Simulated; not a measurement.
# Ba2NiO6W, PBE: a self-consistent calculation at fixed positions

Program: an electronic-structure code (development build), plane waves with its own PAW datasets. The cell is a known structure type with other elements put in, then strained and with its atoms displaced. It was generated, and needn't be a real material.

## Input

Lengths are in Å, energies in eV and positions fractional. Keys for the starting density, mixing and convergence are left out.

```yaml
crystal:
  lattice:
    - [-0.026945, 4.126412, 4.148194]
    - [4.14333, -0.045765, 4.167014]
    - [4.115355, 4.117257, -0.01779]
  atoms:
    - { symbol: Ba, position: [0.282514, 0.254021, 0.253104] }
    - { symbol: Ba, position: [0.729352, 0.757045, 0.695744] }
    - { symbol: Ni, position: [0.969343, 0.034616, 0.004698] }
    - { symbol: O, position: [0.769398, 0.270156, 0.262084] }
    - { symbol: O, position: [0.243782, 0.755349, 0.249264] }
    - { symbol: O, position: [0.209668, 0.752374, 0.796141] }
    - { symbol: O, position: [0.758172, 0.293638, 0.719591] }
    - { symbol: O, position: [0.226499, 0.253794, 0.766617] }
    - { symbol: O, position: [0.771899, 0.704332, 0.292664] }
    - { symbol: W, position: [0.503077, 0.448779, 0.521906] }
kpoints:
  mp_grid: { grid: [4, 4, 4], shift: [0.0, 0.0, 0.5] }
magnetization:
  spin_polarized: false
scf:
  occupations: { method: fermi_dirac }
  lower_state_search: "off"
hamiltonian:
  pseudopotentials: { kind: paw }
  xc: pbe
basis:
  ecutwfc: 420
```

## Result

- Free energy: -31532.1398 eV per cell, -3153.2140 eV per atom (its zero depends on the PAW datasets)
- Energy extrapolated to zero smearing: -31532.0446 eV per cell
- Valence electrons: 88
- k-points at the start of the run: 32
- Spin: not polarised

Electrons near each atom are the smooth valence density's integral over a sphere (radii in Å: Ba 1.40, Ni 1.38, O 0.95, W 1.40). The spheres may overlap, only waves up to 11 Å⁻¹ are summed, and the values aren't ionic charges.

| Atom | Electrons |
|---|---|
| Ba 1 | 7.39 |
| Ba 2 | 7.46 |
| Ni 3 | 17.60 |
| O 4 | 5.72 |
| O 5 | 5.55 |
| O 6 | 5.54 |
| O 7 | 5.70 |
| O 8 | 5.65 |
| O 9 | 5.60 |
| W 10 | 12.76 |

Long-wave Fourier components of the smooth valence density, as its integral over the cell times exp(-iG·r), in electrons:

| h k l | d, Å | Re | Im |
|---|---|---|---|
| 0 1 0 | 4.829 | 2.18 | -6.30 |
| 1 0 0 | 4.800 | 7.18 | 3.37 |
| 0 0 1 | 4.786 | 2.62 | 0.43 |
| 1 1 1 | 4.758 | 9.80 | -1.88 |
| 1 1 0 | 4.166 | 23.4 | 0.13 |
| 1 0 1 | 4.144 | 24.1 | -4.28 |
| 0 1 1 | 4.143 | 24.0 | -1.84 |
| 0 1 -1 | 2.951 | 17.9 | -0.23 |
| 1 -1 0 | 2.950 | 16.3 | -0.63 |
| 1 2 1 | 2.938 | 16.5 | -0.37 |
| 1 0 -1 | 2.937 | 18.2 | -2.24 |
| 2 1 1 | 2.925 | 16.6 | 3.13 |
| 1 1 2 | 2.911 | 17.0 | 1.33 |
| 1 2 0 | 2.519 | 4.94 | -5.32 |

This state isn't known to be the ground state.
